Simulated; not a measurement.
# IAs4H6K, PBE with spin-orbit coupling: a self-consistent calculation at fixed positions

Program: an electronic-structure code (development build), plane waves with its own PAW datasets. The cell is a known structure type with other elements put in, then strained and with its atoms displaced. It was generated, and needn't be a real material.

## Input

Lengths are in Å, energies in eV and positions fractional. Keys for the starting density, mixing and convergence are left out.

```yaml
crystal:
  lattice:
    - [2.628477, 4.24756, 0.039626]
    - [-2.769468, 4.328961, 0.099705]
    - [-0.104392, 0.139775, 9.338007]
  atoms:
    - { symbol: I, position: [0.005446, 0.930388, 0.00407] }
    - { symbol: As, position: [0.362749, 0.319854, 0.221724] }
    - { symbol: As, position: [0.621807, 0.689065, 0.184837] }
    - { symbol: As, position: [0.317785, 0.34464, 0.796629] }
    - { symbol: As, position: [0.63925, 0.691467, 0.777811] }
    - { symbol: H, position: [0.463797, 0.520936, 0.306345] }
    - { symbol: H, position: [0.499004, 0.030384, 0.322634] }
    - { symbol: H, position: [0.032127, 0.42273, 0.306227] }
    - { symbol: H, position: [0.008755, 0.475649, 0.677285] }
    - { symbol: H, position: [0.529384, 0.993396, 0.654822] }
    - { symbol: H, position: [0.512496, 0.447593, 0.697259] }
    - { symbol: K, position: [0.993038, 0.000708, 0.494693] }
kpoints:
  mp_grid: { grid: [4, 4, 2], shift: [0.5, 0.5, 0.0] }
magnetization:
  noncollinear: true
  spin_orbit: true
scf:
  occupations: { method: fermi_dirac }
hamiltonian:
  pseudopotentials: { kind: paw_fr }
  xc: pbe
basis:
  ecutwfc: 420
```

## Result

- Free energy: -28568.8685 eV per cell, -2380.7390 eV per atom (its zero depends on the PAW datasets)
- Energy extrapolated to zero smearing: -28568.8131 eV per cell
- Valence electrons: 92
- k-points at the start of the run: 16
- Spin: spinor wavefunctions, with every site's spin moment under 0.01 μB

Electrons near each atom are the smooth valence density's integral over a sphere (radii in Å: I 1.40, As 1.40, H 0.66, K 1.40). The spheres may overlap, only waves up to 11 Å⁻¹ are summed, and the values aren't ionic charges.

| Atom | Electrons |
|---|---|
| I 1 | 15.00 |
| As 2 | 14.28 |
| As 3 | 13.83 |
| As 4 | 14.02 |
| As 5 | 13.91 |
| H 6 | 0.72 |
| H 7 | 0.66 |
| H 8 | 0.62 |
| H 9 | 0.61 |
| H 10 | 0.60 |
| H 11 | 0.71 |
| K 12 | 7.80 |

Long-wave Fourier components of the smooth valence density, as its integral over the cell times exp(-iG·r), in electrons:

| h k l | d, Å | Re | Im |
|---|---|---|---|
| 0 0 1 | 9.333 | 20.3 | -0.21 |
| 0 0 2 | 4.666 | -25.2 | -2.74 |
| 0 1 0 | 4.631 | -4.04 | 6.40 |
| 1 0 0 | 4.503 | -11.7 | -2.92 |
| 1 1 0 | 4.285 | -5.00 | 5.05 |
| 0 1 1 | 4.207 | -1.80 | 5.16 |
| 0 1 -1 | 4.091 | 2.07 | 9.21 |
| 1 0 -1 | 4.059 | -0.08 | -3.27 |
| 1 0 1 | 4.053 | -0.84 | 2.17 |
| 1 1 1 | 3.941 | 1.77 | 0.00 |
| 1 1 -1 | 3.850 | -0.10 | 6.22 |
| 0 1 2 | 3.346 | 37.9 | 5.18 |
| 1 0 -2 | 3.243 | 33.0 | -0.02 |
| 1 0 2 | 3.237 | 43.7 | 5.90 |

This state isn't known to be the ground state.
